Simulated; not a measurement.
# Ge4Zn4P8, a composed functional: a self-consistent calculation at fixed positions

Program: an electronic-structure code (development build), plane waves with its own PAW datasets. The cell is a slab in vacuum. It was generated, and needn't be a real material.

## Input

Lengths are in Å, energies in eV and positions fractional. Keys for the starting density, mixing and convergence are left out.

```yaml
crystal:
  lattice:
    - [5.47246, 0.0, 0.0]
    - [2.79257, 6.095778, 0.0]
    - [0.0, 0.0, 26.19284679]
  atoms:
    - { symbol: Ge, position: [0.472987, 0.071999, 0.34758995] }
    - { symbol: Ge, position: [0.275357, 0.478371, 0.52883814] }
    - { symbol: Ge, position: [0.559722, 0.884875, 0.48827344] }
    - { symbol: Ge, position: [0.371561, 0.279697, 0.67548392] }
    - { symbol: Zn, position: [0.883631, 0.283609, 0.44093089] }
    - { symbol: Zn, position: [0.67069, 0.683968, 0.62822444] }
    - { symbol: Zn, position: [0.163726, 0.691714, 0.39678428] }
    - { symbol: Zn, position: [0.981868, 0.072951, 0.58264893] }
    - { symbol: P, position: [0.361596, 0.772685, 0.32451608] }
    - { symbol: P, position: [0.195235, 0.195118, 0.51381999] }
    - { symbol: P, position: [0.086904, 0.343308, 0.36876925] }
    - { symbol: P, position: [0.883267, 0.761953, 0.55518095] }
    - { symbol: P, position: [0.784966, 0.977272, 0.42091284] }
    - { symbol: P, position: [0.567953, 0.390414, 0.61065557] }
    - { symbol: P, position: [0.456949, 0.586422, 0.47005599] }
    - { symbol: P, position: [0.271971, 0.973343, 0.65710369] }
kpoints:
  mp_grid: { grid: [4, 3, 1], shift: [0.5, 0.0, 0.0] }
magnetization:
  spin_polarized: false
scf:
  occupations: { method: gaussian, width: 0.0193 }
  lower_state_search: "off"
hamiltonian:
  pseudopotentials: { kind: paw }
  xc: { exchange: r2scan, correlation: pbesol }
efield:
  axis: 3
  dipole_correction: true
basis:
  ecutwfc: 500
```

## Result

- Free energy: -36645.0749 eV per cell, -2290.3172 eV per atom (its zero depends on the PAW datasets)
- Energy extrapolated to zero smearing: -36645.0726 eV per cell
- Valence electrons: 144
- k-points at the start of the run: 6
- Spin: not polarised

Electrons near each atom are the smooth valence density's integral over a sphere (radii in Å: Ge 1.40, Zn 1.40, P 1.39). The spheres may overlap, only waves up to 11 Å⁻¹ are summed, and the values aren't ionic charges.

| Atom | Electrons |
|---|---|
| Ge 1 | 12.94 |
| Ge 2 | 13.45 |
| Ge 3 | 13.16 |
| Ge 4 | 12.76 |
| Zn 5 | 11.41 |
| Zn 6 | 11.30 |
| Zn 7 | 11.48 |
| Zn 8 | 11.28 |
| P 9 | 4.14 |
| P 10 | 4.79 |
| P 11 | 4.47 |
| P 12 | 4.64 |
| P 13 | 4.63 |
| P 14 | 4.60 |
| P 15 | 4.83 |
| P 16 | 4.43 |

Long-wave Fourier components of the smooth valence density, as its integral over the cell times exp(-iG·r), in electrons:

| h k l | d, Å | Re | Im |
|---|---|---|---|
| 0 0 1 | 26.193 | -112 | 3.59 |
| 0 0 2 | 13.096 | 41.8 | -2.20 |
| 0 0 3 | 8.731 | 12.9 | -2.81 |
| 0 0 4 | 6.548 | -22.5 | 5.34 |
| 0 1 0 | 6.096 | 6.52 | -4.97 |
| 0 1 1 | 5.937 | 3.52 | -6.90 |
| 0 1 -1 | 5.937 | -9.74 | 8.52 |
| 0 1 2 | 5.527 | -8.19 | 14.3 |
| 0 1 -2 | 5.527 | 0.41 | -1.44 |
| 0 0 5 | 5.239 | 0.93 | -2.08 |
| 1 1 0 | 5.010 | -12.7 | 4.61 |
| 0 1 3 | 4.998 | 4.17 | -7.64 |
| 0 1 -3 | 4.998 | 11.8 | -6.88 |
| 1 0 0 | 4.975 | -16.2 | -14.8 |

This state isn't known to be the ground state.
